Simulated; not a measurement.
# AuNd, PBE: a self-consistent calculation at fixed positions

Program: an electronic-structure code (development build), plane waves with its own PAW datasets. The cell is a known structure type with other elements put in, then strained and with its atoms displaced. It was generated, and needn't be a real material.

## Input

Lengths are in Å, energies in eV and positions fractional. Keys for the starting density, mixing and convergence are left out.

```yaml
crystal:
  lattice:
    - [3.698847, 0.03467, 0.02]
    - [0.03467, 3.63804, 0.053263]
    - [0.02, 0.053263, 3.645074]
  atoms:
    - { symbol: Au, position: [0.015679, 0.962804, 0.012729] }
    - { symbol: Nd, position: [0.50601, 0.502684, 0.519428] }
kpoints:
  mp_grid: { grid: [5, 5, 5], shift: [0.0, 0.5, 0.5] }
magnetization:
  spin_polarized: false
scf:
  occupations: { method: fermi_dirac }
  lower_state_search: "off"
hamiltonian:
  pseudopotentials: { kind: paw }
  xc: pbe
basis:
  ecutwfc: 420
```

## Result

- Free energy: -20480.1991 eV per cell, -10240.0996 eV per atom (its zero depends on the PAW datasets)
- Energy extrapolated to zero smearing: -20479.8948 eV per cell
- Valence electrons: 33
- k-points at the start of the run: 63
- Spin: not polarised

Electrons near each atom are the smooth valence density's integral over a sphere (radii in Å: Au 1.40, Nd 1.40). The spheres may overlap, only waves up to 11 Å⁻¹ are summed, and the values aren't ionic charges.

| Atom | Electrons |
|---|---|
| Au 1 | 17.88 |
| Nd 2 | 11.55 |

Long-wave Fourier components of the smooth valence density, as its integral over the cell times exp(-iG·r), in electrons:

| h k l | d, Å | Re | Im |
|---|---|---|---|
| 1 0 0 | 3.698 | 5.47 | -1.05 |
| 0 0 1 | 3.644 | 5.54 | -0.10 |
| 0 1 0 | 3.636 | 5.15 | 3.31 |
| 1 1 0 | 2.617 | 15.5 | 1.08 |
| 0 1 1 | 2.612 | 15.4 | 0.81 |
| 1 0 1 | 2.609 | 15.3 | -2.66 |
| 1 0 -1 | 2.582 | 15.3 | 0.26 |
| 1 -1 0 | 2.569 | 14.7 | -3.37 |
| 0 1 -1 | 2.537 | 14.5 | 3.58 |
| 1 1 1 | 2.155 | 4.01 | 1.12 |
| 1 -1 -1 | 2.113 | 3.67 | -2.28 |
| 1 1 -1 | 2.098 | 3.70 | 1.36 |
| 1 -1 1 | 2.087 | 3.25 | -2.48 |
| 2 0 0 | 1.849 | 8.47 | -1.38 |

This state isn't known to be the ground state.
